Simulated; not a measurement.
# O2Bi2F2Y2, r2SCAN +U: a self-consistent calculation at fixed positions

Program: an electronic-structure code (development build), plane waves with its own PAW datasets. The cell is a known structure type with other elements put in, at an estimated volume. It was generated, and needn't be a real material.

## Input

Lengths are in Å, energies in eV and positions fractional. Keys for the starting density, mixing and convergence are left out.

```yaml
crystal:
  lattice:
    - [2.703919, 2.703919, 0.0]
    - [2.703919, -2.703919, 0.0]
    - [0.0, 0.0, -13.711293]
  atoms:
    - { symbol: O, position: [0.25, 0.25, 0.0] }
    - { symbol: O, position: [0.75, 0.75, 0.0] }
    - { symbol: Bi, position: [0.25, 0.75, 0.9051] }
    - { symbol: Bi, position: [0.75, 0.25, 0.0949] }
    - { symbol: F, position: [0.25, 0.25, 0.5] }
    - { symbol: F, position: [0.75, 0.75, 0.5] }
    - { symbol: "Y", position: [0.25, 0.75, 0.5994] }
    - { symbol: "Y", position: [0.75, 0.25, 0.4006] }
kpoints:
  mp_grid: { grid: [5, 5, 2], shift: [0.5, 0.5, 0.5] }
magnetization:
  spin_polarized: false
scf:
  occupations: { method: fermi_dirac }
  lower_state_search: "off"
hamiltonian:
  pseudopotentials: { kind: paw }
  xc: r2scan
  hubbard:
    projectors: all-electron-ortho-atomic
    sites: [{ species: "Y", l: d, u_eff: 3.8 }]
basis:
  ecutwfc: 500
```

## Result

- Free energy: -35293.6678 eV per cell, -4411.7085 eV per atom (its zero depends on the PAW datasets)
- Energy extrapolated to zero smearing: -35293.5836 eV per cell
- Valence electrons: 78
- k-points at the start of the run: 6
- Spin: not polarised

Electrons near each atom are the smooth valence density's integral over a sphere (radii in Å: O 0.95, Bi 1.40, F 0.96, Y 1.40). The spheres may overlap, only waves up to 11 Å⁻¹ are summed, and the values aren't ionic charges.

| Atom | Electrons |
|---|---|
| O 1 | 5.67 |
| O 2 | 5.67 |
| Bi 3 | 12.68 |
| Bi 4 | 12.68 |
| F 5 | 6.82 |
| F 6 | 6.82 |
| Y 7 | 8.64 |
| Y 8 | 8.64 |

Eigenvalues of the Hubbard occupation matrices (for one spin):

- Y 7 4d: 0.08 0.10 0.13 0.13 0.26
- Y 8 4d: 0.08 0.10 0.13 0.13 0.26

Long-wave Fourier components of the smooth valence density, as its integral over the cell times exp(-iG·r), in electrons:

| h k l | d, Å | Re | Im |
|---|---|---|---|
| 0 0 1 | 13.711 | 5.00 | 0.00 |
| 0 0 2 | 6.856 | 39.8 | 0.00 |
| 0 0 3 | 4.570 | -2.13 | 0.00 |
| 0 1 1 | 3.683 | -17.6 | 0.00 |
| 0 1 -1 | 3.683 | 17.6 | 0.00 |
| 1 0 1 | 3.683 | 17.6 | 0.00 |
| 1 0 -1 | 3.683 | -17.6 | 0.00 |
| 0 0 4 | 3.428 | -1.34 | 0.00 |
| 0 1 2 | 3.340 | -5.57 | 0.00 |
| 0 1 -2 | 3.340 | 5.57 | 0.00 |
| 1 0 2 | 3.340 | 5.57 | 0.00 |
| 1 0 -2 | 3.340 | -5.57 | 0.00 |
| 0 1 3 | 2.933 | -24.6 | 0.00 |
| 0 1 -3 | 2.933 | 24.6 | 0.00 |

This state isn't known to be the ground state.
